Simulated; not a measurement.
# Ca4Ga4Pt4, r2SCAN: a self-consistent calculation at fixed positions

Program: an electronic-structure code (development build), plane waves with its own PAW datasets. The cell is strained, with displaced atoms. It was generated, and needn't be a real material.

## Input

Lengths are in Å, energies in eV and positions fractional. Keys for the starting density, mixing and convergence are left out.

```yaml
crystal:
  lattice:
    - [7.193422, -0.013548, 0.095959]
    - [-0.008352, 4.519875, 0.043124]
    - [0.101449, 0.073951, 7.61483]
  atoms:
    - { symbol: Ca, position: [0.008693, 0.260483, 0.702068] }
    - { symbol: Ca, position: [0.507468, 0.725423, 0.195366] }
    - { symbol: Ca, position: [0.498754, 0.261909, 0.809393] }
    - { symbol: Ca, position: [0.983317, 0.691458, 0.311488] }
    - { symbol: Ga, position: [0.13549, 0.252703, 0.058091] }
    - { symbol: Ga, position: [0.317657, 0.71782, 0.592331] }
    - { symbol: Ga, position: [0.661714, 0.25769, 0.436289] }
    - { symbol: Ga, position: [0.834188, 0.736278, 0.928324] }
    - { symbol: Pt, position: [0.272917, 0.244175, 0.406429] }
    - { symbol: Pt, position: [0.213538, 0.729932, 0.900967] }
    - { symbol: Pt, position: [0.78585, 0.232276, 0.086153] }
    - { symbol: Pt, position: [0.720377, 0.746968, 0.605113] }
kpoints:
  mp_grid: { grid: [3, 4, 3], shift: [0.5, 0.5, 0.5] }
magnetization:
  spin_polarized: false
scf:
  occupations: { method: fermi_dirac }
  lower_state_search: "off"
hamiltonian:
  pseudopotentials: { kind: paw }
  xc: r2scan
basis:
  ecutwfc: 500
```

## Result

- Free energy: -72606.0105 eV per cell, -6050.5009 eV per atom (its zero depends on the PAW datasets)
- Energy extrapolated to zero smearing: -72605.9017 eV per cell
- Valence electrons: 164
- k-points at the start of the run: 18
- Spin: not polarised

Electrons near each atom are the smooth valence density's integral over a sphere (radii in Å: Ca 1.40, Ga 1.40, Pt 1.40). The spheres may overlap, only waves up to 11 Å⁻¹ are summed, and the values aren't ionic charges.

| Atom | Electrons |
|---|---|
| Ca 1 | 8.52 |
| Ca 2 | 8.45 |
| Ca 3 | 8.48 |
| Ca 4 | 8.48 |
| Ga 5 | 12.16 |
| Ga 6 | 12.11 |
| Ga 7 | 12.02 |
| Ga 8 | 12.15 |
| Pt 9 | 16.97 |
| Pt 10 | 17.11 |
| Pt 11 | 17.10 |
| Pt 12 | 17.03 |

Long-wave Fourier components of the smooth valence density, as the integral over the cell of the density times exp(-iG·r), in electrons:

| h k l | d, Å | Re | Im |
|---|---|---|---|
| 0 0 1 | 7.612 | 1.96 | 5.15 |
| 1 0 0 | 7.191 | 4.68 | 1.29 |
| 1 0 1 | 5.298 | 22.9 | 1.60 |
| 1 0 -1 | 5.159 | 17.9 | 2.25 |
| 0 1 0 | 4.519 | -8.64 | -0.86 |
| 0 1 1 | 3.919 | -21.4 | -1.07 |
| 0 1 -1 | 3.853 | 24.1 | 1.09 |
| 1 -1 0 | 3.833 | -0.25 | 4.14 |
| 1 1 0 | 3.819 | -1.40 | 1.63 |
| 0 0 2 | 3.806 | 23.3 | 0.61 |
| 2 0 0 | 3.596 | -38.5 | -3.59 |
| 1 1 1 | 3.456 | 7.88 | 0.59 |
| 1 -1 -1 | 3.427 | -10.0 | 4.23 |
| 1 -1 1 | 3.421 | -10.3 | 4.24 |

This state isn't known to be the ground state.
